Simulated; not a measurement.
# Sb4Nd4Pd4, r2SCAN +U: a self-consistent calculation at fixed positions

Program: an electronic-structure code (development build), plane waves with its own PAW datasets. The cell is a known structure type with other elements put in, then strained and with its atoms displaced. It was generated, and needn't be a real material.

## Input

Lengths are in Å, energies in eV and positions fractional. Keys for the starting density, mixing and convergence are left out.

```yaml
crystal:
  lattice:
    - [7.512099, -0.052938, -0.020671]
    - [-0.033321, 4.682478, 0.01895]
    - [-0.023874, 0.034772, 8.629484]
  atoms:
    - { symbol: Sb, position: [0.277819, 0.283072, 0.119324] }
    - { symbol: Sb, position: [0.229287, 0.711161, 0.611398] }
    - { symbol: Sb, position: [0.740995, 0.221464, 0.388458] }
    - { symbol: Sb, position: [0.725772, 0.726902, 0.89224] }
    - { symbol: Nd, position: [0.521346, 0.244561, 0.713674] }
    - { symbol: Nd, position: [0.991117, 0.751657, 0.224907] }
    - { symbol: Nd, position: [0.030558, 0.23637, 0.789546] }
    - { symbol: Nd, position: [0.476868, 0.755742, 0.304518] }
    - { symbol: Pd, position: [0.659657, 0.249588, 0.050138] }
    - { symbol: Pd, position: [0.861359, 0.722315, 0.5761] }
    - { symbol: Pd, position: [0.122276, 0.275213, 0.432561] }
    - { symbol: Pd, position: [0.353552, 0.774365, 0.920571] }
kpoints:
  mp_grid: { grid: [3, 4, 2], shift: [0.5, 0.5, 0.5] }
magnetization:
  spin_polarized: false
scf:
  occupations: { method: fermi_dirac }
hamiltonian:
  pseudopotentials: { kind: paw }
  xc: r2scan
  hubbard:
    projectors: all-electron-ortho-atomic
    sites: [{ species: Nd, l: f, u_eff: 3.32 }]
basis:
  ecutwfc: 500
```

## Result

- Free energy: -83316.3406 eV per cell, -6943.0284 eV per atom (its zero depends on the PAW datasets)
- Energy extrapolated to zero smearing: -83316.0916 eV per cell
- Valence electrons: 188
- k-points at the start of the run: 12
- Spin: not polarised

Electrons near each atom are the smooth valence density's integral over a sphere (radii in Å: Sb 1.40, Nd 1.40, Pd 1.40). The spheres may overlap, only waves up to 11 Å⁻¹ are summed, and the values aren't ionic charges.

| Atom | Electrons |
|---|---|
| Sb 1 | 13.20 |
| Sb 2 | 13.28 |
| Sb 3 | 13.23 |
| Sb 4 | 13.23 |
| Nd 5 | 11.52 |
| Nd 6 | 11.49 |
| Nd 7 | 11.49 |
| Nd 8 | 11.53 |
| Pd 9 | 17.25 |
| Pd 10 | 17.23 |
| Pd 11 | 17.27 |
| Pd 12 | 17.23 |

Eigenvalues of the Hubbard occupation matrices (for one spin):

- Nd 5 4f: 0.01 0.01 0.01 0.01 0.01 0.70 0.99
- Nd 6 4f: 0.01 0.01 0.01 0.01 0.01 0.72 0.99
- Nd 7 4f: 0.01 0.01 0.01 0.01 0.01 0.72 0.98
- Nd 8 4f: 0.00 0.00 0.01 0.01 0.01 0.72 0.99

Long-wave Fourier components of the smooth valence density, as its integral over the cell times exp(-iG·r), in electrons:

| h k l | d, Å | Re | Im |
|---|---|---|---|
| 0 0 1 | 8.629 | -1.74 | 3.11 |
| 1 0 0 | 7.511 | 0.22 | 0.35 |
| 1 0 -1 | 5.681 | -29.1 | 2.12 |
| 1 0 1 | 5.651 | -29.7 | 0.39 |
| 0 1 0 | 4.682 | -5.91 | -0.23 |
| 0 0 2 | 4.315 | 12.1 | 5.77 |
| 0 1 1 | 4.129 | -13.2 | -2.89 |
| 0 1 -1 | 4.101 | 20.8 | -0.90 |
| 1 -1 0 | 3.999 | -7.08 | 2.64 |
| 1 1 0 | 3.948 | -1.10 | 3.55 |
| 2 0 0 | 3.756 | -19.7 | -4.86 |
| 1 0 -2 | 3.750 | 7.10 | 9.94 |
| 1 0 2 | 3.733 | -8.05 | 1.13 |
| 1 -1 -1 | 3.642 | -7.00 | -3.66 |

A later search on this cell and these settings reached a state 2.1 meV per atom lower, so the state above isn't the ground state.
